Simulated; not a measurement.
# In2Tb, PBE: a self-consistent calculation at fixed positions

Program: an electronic-structure code (development build), plane waves with its own PAW datasets. The cell is a known structure type with other elements put in, at an estimated volume. It was generated, and needn't be a real material.

## Input

Lengths are in Å, energies in eV and positions fractional. Keys for the starting density, mixing and convergence are left out.

```yaml
crystal:
  lattice:
    - [4.437691, 0.0, 0.0]
    - [-2.218845, 3.843157, 0.0]
    - [0.0, 0.0, 4.262519]
  atoms:
    - { symbol: In, position: [0.3333, 0.6667, 0.5] }
    - { symbol: In, position: [0.6666, 0.3333, 0.5] }
    - { symbol: Tb, position: [0.0, 0.0, 0.0] }
kpoints:
  mp_grid: { grid: [5, 5, 4], shift: [0.0, 0.0, 0.5] }
magnetization:
  spin_polarized: false
scf:
  occupations: { method: fermi_dirac }
  lower_state_search: "off"
hamiltonian:
  pseudopotentials: { kind: paw }
  xc: pbe
basis:
  ecutwfc: 420
```

## Result

- Free energy: -21134.7930 eV per cell, -7044.9310 eV per atom (its zero depends on the PAW datasets)
- Energy extrapolated to zero smearing: -21134.3489 eV per cell
- Valence electrons: 45
- k-points at the start of the run: 18
- Spin: not polarised

Electrons near each atom are the smooth valence density's integral over a sphere (radii in Å: In 1.40, Tb 1.40). The spheres may overlap, only waves up to 11 Å⁻¹ are summed, and the values aren't ionic charges.

| Atom | Electrons |
|---|---|
| In 1 | 11.84 |
| In 2 | 11.84 |
| Tb 3 | 16.84 |

Long-wave Fourier components of the smooth valence density, as its integral over the cell times exp(-iG·r), in electrons:

| h k l | d, Å | Re | Im |
|---|---|---|---|
| 0 0 1 | 4.263 | -4.92 | 0.00 |
| 0 1 0 | 3.843 | 4.50 | 0.00 |
| 1 0 0 | 3.843 | 4.50 | 0.00 |
| 1 -1 0 | 3.843 | 4.50 | 0.00 |
| 0 1 1 | 2.854 | 18.4 | 0.00 |
| 0 1 -1 | 2.854 | 18.4 | 0.00 |
| 1 0 1 | 2.854 | 18.4 | 0.00 |
| 1 0 -1 | 2.854 | 18.4 | 0.00 |
| 1 -1 1 | 2.854 | 18.4 | 0.00 |
| 1 -1 -1 | 2.854 | 18.4 | 0.00 |
| 1 -2 0 | 2.219 | 19.6 | 0.00 |
| 1 1 0 | 2.219 | 19.6 | 0.00 |
| 2 -1 0 | 2.219 | 19.6 | 0.01 |
| 0 0 2 | 2.131 | 18.7 | 0.00 |

This state isn't known to be the ground state.
